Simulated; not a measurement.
# BiRb2NaF6, a composed functional: a self-consistent calculation at fixed positions

Program: an electronic-structure code (development build), plane waves with its own PAW datasets. The cell is disordered. It was generated, and needn't be a real material.

## Input

Lengths are in Å, energies in eV and positions fractional. Keys for the starting density, mixing and convergence are left out.

```yaml
crystal:
  lattice:
    - [5.323753, -0.313238, 0.351673]
    - [0.781948, 7.693354, -0.758303]
    - [1.7728, 0.398828, 4.62903]
  atoms:
    - { symbol: Bi, position: [0.662712, 0.811304, 0.177391] }
    - { symbol: Rb, position: [0.788583, 0.415361, 0.948323] }
    - { symbol: Rb, position: [0.104889, 0.038245, 0.278339] }
    - { symbol: Na, position: [0.459745, 0.214012, 0.608288] }
    - { symbol: F, position: [0.20832, 0.642641, 0.700687] }
    - { symbol: F, position: [0.30133, 0.473709, 0.894664] }
    - { symbol: F, position: [0.358534, 0.703645, 0.01373] }
    - { symbol: F, position: [0.880758, 0.738428, 0.666584] }
    - { symbol: F, position: [0.41423, 0.863363, 0.746862] }
    - { symbol: F, position: [0.816594, 0.061796, 0.881524] }
kpoints:
  mp_grid: { grid: [4, 3, 4], shift: [0.5, 0.0, 0.5] }
magnetization:
  spin_polarized: false
scf:
  occupations: { method: cold, width: 0.0839 }
  lower_state_search: "off"
hamiltonian:
  pseudopotentials: { kind: paw }
  xc: { exchange: rpw86, correlation: pbe }
basis:
  ecutwfc: 420
```

## Result

- Free energy: -25471.3683 eV per cell, -2547.1368 eV per atom (its zero depends on the PAW datasets)
- Energy extrapolated to zero smearing: -25471.3685 eV per cell
- Valence electrons: 84
- k-points at the start of the run: 24
- Spin: not polarised

Electrons near each atom are the smooth valence density's integral over a sphere (radii in Å: Bi 1.40, Rb 1.40, Na 1.40, F 0.96). The spheres may overlap, only waves up to 11 Å⁻¹ are summed, and the values aren't ionic charges.

| Atom | Electrons |
|---|---|
| Bi 1 | 12.53 |
| Rb 2 | 7.49 |
| Rb 3 | 7.49 |
| Na 4 | 8.20 |
| F 5 | 6.58 |
| F 6 | 6.63 |
| F 7 | 6.63 |
| F 8 | 6.63 |
| F 9 | 6.63 |
| F 10 | 6.66 |

Long-wave Fourier components of the smooth valence density, as its integral over the cell times exp(-iG·r), in electrons:

| h k l | d, Å | Re | Im |
|---|---|---|---|
| 0 1 0 | 7.765 | 4.97 | 18.7 |
| 1 0 0 | 4.869 | -9.33 | -0.52 |
| 0 0 1 | 4.532 | 14.4 | 16.8 |
| 1 0 1 | 4.319 | 5.79 | 3.13 |
| 1 1 0 | 4.178 | 0.88 | 6.30 |
| 1 -1 0 | 4.074 | -0.68 | 10.8 |
| 0 1 1 | 3.932 | -5.64 | -3.23 |
| 0 1 -1 | 3.896 | -6.68 | 14.1 |
| 0 2 0 | 3.882 | -8.96 | -0.57 |
| 1 1 1 | 3.832 | -6.86 | -2.47 |
| 1 -1 1 | 3.719 | 0.41 | 4.62 |
| 1 2 0 | 3.078 | 2.29 | -11.6 |
| 1 -2 0 | 2.994 | 19.9 | 4.01 |
| 0 2 1 | 2.964 | 13.9 | 3.92 |

This state isn't known to be the ground state.
